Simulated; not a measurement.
# Pd5I2Al, r2SCAN: a self-consistent calculation at fixed positions

Program: an electronic-structure code (development build), plane waves with its own PAW datasets. The cell is strained, with displaced atoms. It was generated, and needn't be a real material.

## Input

Lengths are in Å, energies in eV and positions fractional. Keys for the starting density, mixing and convergence are left out.

```yaml
crystal:
  lattice:
    - [0.026924, 4.257072, -0.008248]
    - [3.975736, 0.026924, -0.050902]
    - [2.124183, 2.161905, -10.101956]
  atoms:
    - { symbol: Pd, position: [0.973076, 0.976626, 0.998888] }
    - { symbol: I, position: [0.148614, 0.144527, 0.640833] }
    - { symbol: I, position: [0.834507, 0.831304, 0.366631] }
    - { symbol: Pd, position: [0.588048, 0.076183, 0.82543] }
    - { symbol: Pd, position: [0.098501, 0.623996, 0.814553] }
    - { symbol: Pd, position: [0.40127, 0.914422, 0.175731] }
    - { symbol: Pd, position: [0.912708, 0.400687, 0.176283] }
    - { symbol: Al, position: [0.499324, 0.484927, 0.994325] }
kpoints:
  mp_grid: { grid: [4, 5, 2], shift: [0.0, 0.5, 0.0] }
magnetization:
  spin_polarized: false
scf:
  occupations: { method: fermi_dirac }
  lower_state_search: "off"
hamiltonian:
  pseudopotentials: { kind: paw }
  xc: r2scan
basis:
  ecutwfc: 500
```

## Result

- Free energy: -50528.0904 eV per cell, -6316.0113 eV per atom (its zero depends on the PAW datasets)
- Energy extrapolated to zero smearing: -50528.0309 eV per cell
- Valence electrons: 127
- k-points at the start of the run: 22
- Spin: not polarised

Electrons near each atom are the smooth valence density's integral over a sphere (radii in Å: Pd 1.40, I 1.40, Al 1.40). The spheres may overlap, only waves up to 11 Å⁻¹ are summed, and the values aren't ionic charges.

| Atom | Electrons |
|---|---|
| Pd 1 | 17.40 |
| I 2 | 15.18 |
| I 3 | 15.10 |
| Pd 4 | 17.35 |
| Pd 5 | 17.46 |
| Pd 6 | 17.28 |
| Pd 7 | 17.34 |
| Al 8 | 2.07 |

Long-wave Fourier components of the smooth valence density, as its integral over the cell times exp(-iG·r), in electrons:

| h k l | d, Å | Re | Im |
|---|---|---|---|
| 0 0 1 | 10.070 | 29.1 | 1.05 |
| 0 0 2 | 5.035 | -24.9 | -0.47 |
| 1 0 1 | 4.168 | 19.1 | 1.74 |
| 1 0 0 | 4.162 | 26.6 | 1.51 |
| 0 1 1 | 3.918 | 17.0 | 4.14 |
| 0 1 0 | 3.881 | 29.0 | 5.28 |
| 1 0 2 | 3.601 | -10.9 | 2.18 |
| 1 0 -1 | 3.589 | -11.5 | 0.78 |
| 0 1 2 | 3.458 | -11.6 | 1.28 |
| 0 1 -1 | 3.383 | -4.19 | -1.20 |
| 0 0 3 | 3.357 | -17.3 | -2.84 |
| 1 0 3 | 2.931 | 27.9 | 1.16 |
| 1 1 1 | 2.924 | -15.5 | 6.23 |
| 1 0 -2 | 2.920 | 25.0 | 6.18 |

This state isn't known to be the ground state.
